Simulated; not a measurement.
# Ca4Si4Mg4, r2SCAN: a self-consistent calculation at fixed positions

Program: an electronic-structure code (development build), plane waves with its own PAW datasets. The cell is strained, with displaced atoms. It was generated, and needn't be a real material.

## Input

Lengths are in Å, energies in eV and positions fractional. Keys for the starting density, mixing and convergence are left out.

```yaml
crystal:
  lattice:
    - [7.24361, -0.005547, -0.084149]
    - [-0.003287, 4.342297, 0.066273]
    - [-0.093773, 0.124611, 7.95628]
  atoms:
    - { symbol: Ca, position: [0.020531, 0.267889, 0.658477] }
    - { symbol: Ca, position: [0.501969, 0.744311, 0.17084] }
    - { symbol: Ca, position: [0.536747, 0.231239, 0.792436] }
    - { symbol: Ca, position: [0.967331, 0.823318, 0.31825] }
    - { symbol: Si, position: [0.25545, 0.197686, 0.407393] }
    - { symbol: Si, position: [0.279699, 0.74394, 0.897594] }
    - { symbol: Si, position: [0.79832, 0.272898, 0.111105] }
    - { symbol: Si, position: [0.740685, 0.750042, 0.6021] }
    - { symbol: Mg, position: [0.140862, 0.263279, 0.028781] }
    - { symbol: Mg, position: [0.338502, 0.698841, 0.570833] }
    - { symbol: Mg, position: [0.659966, 0.296247, 0.452473] }
    - { symbol: Mg, position: [0.882147, 0.783587, 0.93098] }
kpoints:
  mp_grid: { grid: [3, 4, 3], shift: [0.5, 0.0, 0.0] }
magnetization:
  spin_polarized: false
scf:
  occupations: { method: fermi_dirac }
  lower_state_search: "off"
hamiltonian:
  pseudopotentials: { kind: paw }
  xc: r2scan
basis:
  ecutwfc: 500
```

## Result

- Free energy: -17552.0360 eV per cell, -1462.6697 eV per atom (its zero depends on the PAW datasets)
- Energy extrapolated to zero smearing: -17552.0225 eV per cell
- Valence electrons: 96
- k-points at the start of the run: 19
- Spin: not polarised

Electrons near each atom are the smooth valence density's integral over a sphere (radii in Å: Ca 1.40, Si 1.40, Mg 1.40). The spheres may overlap, only waves up to 11 Å⁻¹ are summed, and the values aren't ionic charges.

| Atom | Electrons |
|---|---|
| Ca 1 | 8.60 |
| Ca 2 | 8.49 |
| Ca 3 | 8.53 |
| Ca 4 | 8.61 |
| Si 5 | 3.37 |
| Si 6 | 3.43 |
| Si 7 | 3.40 |
| Si 8 | 3.48 |
| Mg 9 | 9.12 |
| Mg 10 | 9.14 |
| Mg 11 | 9.16 |
| Mg 12 | 9.05 |

Long-wave Fourier components of the smooth valence density, as the integral over the cell of the density times exp(-iG·r), in electrons:

| h k l | d, Å | Re | Im |
|---|---|---|---|
| 0 0 1 | 7.952 | -1.92 | 3.68 |
| 1 0 0 | 7.242 | 2.90 | 1.66 |
| 1 0 -1 | 5.418 | 4.32 | -0.44 |
| 1 0 1 | 5.293 | 9.33 | -2.09 |
| 0 1 0 | 4.341 | -0.57 | -0.75 |
| 0 0 2 | 3.976 | 9.73 | -2.01 |
| 0 1 1 | 3.861 | 12.3 | 0.13 |
| 0 1 -1 | 3.761 | -4.88 | 4.53 |
| 1 -1 0 | 3.725 | 4.08 | 2.91 |
| 1 1 0 | 3.722 | 5.56 | 0.77 |
| 2 0 0 | 3.621 | 10.2 | -0.41 |
| 1 0 -2 | 3.520 | 14.8 | -6.90 |
| 1 0 2 | 3.451 | -6.33 | 0.68 |
| 1 -1 -1 | 3.424 | 13.1 | 6.92 |

This state isn't known to be the ground state.
